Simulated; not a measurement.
# TlBr, HSE06 with spin-orbit coupling: a self-consistent calculation at fixed positions

Program: an electronic-structure code (development build), plane waves with its own PAW datasets. The cell is a known structure type with other elements put in, at an estimated volume. It was generated, and needn't be a real material.

## Input

Lengths are in Å, energies in eV and positions fractional. Keys for the starting density, mixing and convergence are left out.

```yaml
crystal:
  lattice:
    - [0.0, 3.211439, 3.211439]
    - [3.211439, 0.0, 3.211439]
    - [3.211439, 3.211439, 0.0]
  atoms:
    - { symbol: Tl, position: [0.0, 0.0, 0.0] }
    - { symbol: Br, position: [0.5, 0.5, 0.5] }
kpoints:
  mp_grid: { grid: [3, 3, 3], shift: [0, 0, 0] }
magnetization:
  noncollinear: true
  spin_orbit: true
scf:
  occupations: { method: fermi_dirac }
hamiltonian:
  pseudopotentials: { kind: paw_fr }
  xc: hse06
basis:
  ecutwfc: 420
```

## Result

The hybrid ran on the mesh above. Its free energy and density were then corrected to a 5×5×5 mesh, by adding the change that a PBE run showed between the two meshes.

- Free energy: -14242.6996 eV per cell, -7121.3498 eV per atom (its zero depends on the PAW datasets)
- Valence electrons: 20
- k-points at the start of the run: 4
- Spin: spinor wavefunctions, with every site's spin moment under 0.01 μB

Electrons near each atom are the smooth valence density's integral over a sphere (radii in Å: Tl 1.40, Br 1.40). The spheres may overlap, only waves up to 11 Å⁻¹ are summed, and the values aren't ionic charges.

| Atom | Electrons |
|---|---|
| Tl 1 | 11.17 |
| Br 2 | 6.08 |

Long-wave Fourier components of the smooth valence density, as its integral over the cell times exp(-iG·r), in electrons:

| h k l | d, Å | Re | Im |
|---|---|---|---|
| 0 0 1 | 3.708 | 4.40 | 0.00 |
| 0 1 0 | 3.708 | 4.40 | 0.00 |
| 1 0 0 | 3.708 | 4.40 | 0.00 |
| 1 1 1 | 3.708 | 4.40 | 0.00 |
| 0 1 1 | 3.211 | 10.7 | 0.00 |
| 1 0 1 | 3.211 | 10.7 | 0.00 |
| 1 1 0 | 3.211 | 10.7 | 0.00 |
| 0 1 -1 | 2.271 | 6.16 | 0.00 |
| 1 0 -1 | 2.271 | 6.16 | 0.00 |
| 1 1 2 | 2.271 | 6.16 | 0.00 |
| 1 -1 0 | 2.271 | 6.16 | 0.00 |
| 1 2 1 | 2.271 | 6.16 | 0.00 |
| 2 1 1 | 2.271 | 6.16 | 0.00 |
| 0 1 2 | 1.937 | 3.03 | 0.00 |

This state isn't known to be the ground state.
